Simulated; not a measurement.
# O4CdSi, a composed functional: a self-consistent calculation at fixed positions

Program: an electronic-structure code (development build), plane waves with its own PAW datasets. The cell is a known structure type with other elements put in, at an estimated volume. It was generated, and needn't be a real material.

## Input

Lengths are in Å, energies in eV and positions fractional. Keys for the starting density, mixing and convergence are left out.

```yaml
crystal:
  lattice:
    - [3.390936, 3.306923, 0.0]
    - [3.390936, -3.306923, 0.0]
    - [0.0, 0.0, -3.39335]
  atoms:
    - { symbol: O, position: [0.159, 0.159, 0.5] }
    - { symbol: O, position: [0.841, 0.841, 0.5] }
    - { symbol: Cd, position: [0.5, 0.5, 0.5] }
    - { symbol: O, position: [0.278, 0.722, 0.0] }
    - { symbol: O, position: [0.722, 0.278, 0.0] }
    - { symbol: Si, position: [0.0, 0.0, 0.0] }
kpoints:
  mp_grid: { grid: [4, 4, 5], shift: [0.0, 0.0, 0.5] }
magnetization:
  spin_polarized: false
scf:
  occupations: { method: fermi_dirac, width: 0.0159 }
  lower_state_search: "off"
hamiltonian:
  pseudopotentials: { kind: paw }
  xc: { exchange: { rpbe: 0.52, pbe: 0.48 }, correlation: lda }
basis:
  ecutwfc: 420
```

## Result

- Free energy: -11266.2470 eV per cell, -1877.7078 eV per atom (its zero depends on the PAW datasets)
- Energy extrapolated to zero smearing: -11266.2409 eV per cell
- Valence electrons: 48
- k-points at the start of the run: 21
- Spin: not polarised

Electrons near each atom are the smooth valence density's integral over a sphere (radii in Å: O 0.95, Cd 1.40, Si 1.40). The spheres may overlap, only waves up to 11 Å⁻¹ are summed, and the values aren't ionic charges.

| Atom | Electrons |
|---|---|
| O 1 | 5.56 |
| O 2 | 5.56 |
| Cd 3 | 18.67 |
| O 4 | 5.62 |
| O 5 | 5.62 |
| Si 6 | 4.19 |

Long-wave Fourier components of the smooth valence density, as its integral over the cell times exp(-iG·r), in electrons:

| h k l | d, Å | Re | Im |
|---|---|---|---|
| 0 1 0 | 4.735 | -10.6 | 0.00 |
| 1 0 0 | 4.735 | -10.6 | 0.00 |
| 0 0 1 | 3.393 | -13.2 | 0.00 |
| 1 1 0 | 3.391 | 21.2 | 0.00 |
| 1 -1 0 | 3.307 | 15.6 | 0.00 |
| 0 1 1 | 2.758 | 7.31 | 0.00 |
| 0 1 -1 | 2.758 | 7.31 | 0.00 |
| 1 0 1 | 2.758 | 7.31 | 0.00 |
| 1 0 -1 | 2.758 | 7.31 | 0.00 |
| 1 1 1 | 2.399 | -0.34 | 0.00 |
| 1 1 -1 | 2.399 | -0.34 | 0.00 |
| 1 -1 1 | 2.368 | -25.2 | 0.00 |
| 1 -1 -1 | 2.368 | -25.2 | 0.00 |
| 0 2 0 | 2.368 | 1.64 | 0.00 |

This state isn't known to be the ground state.
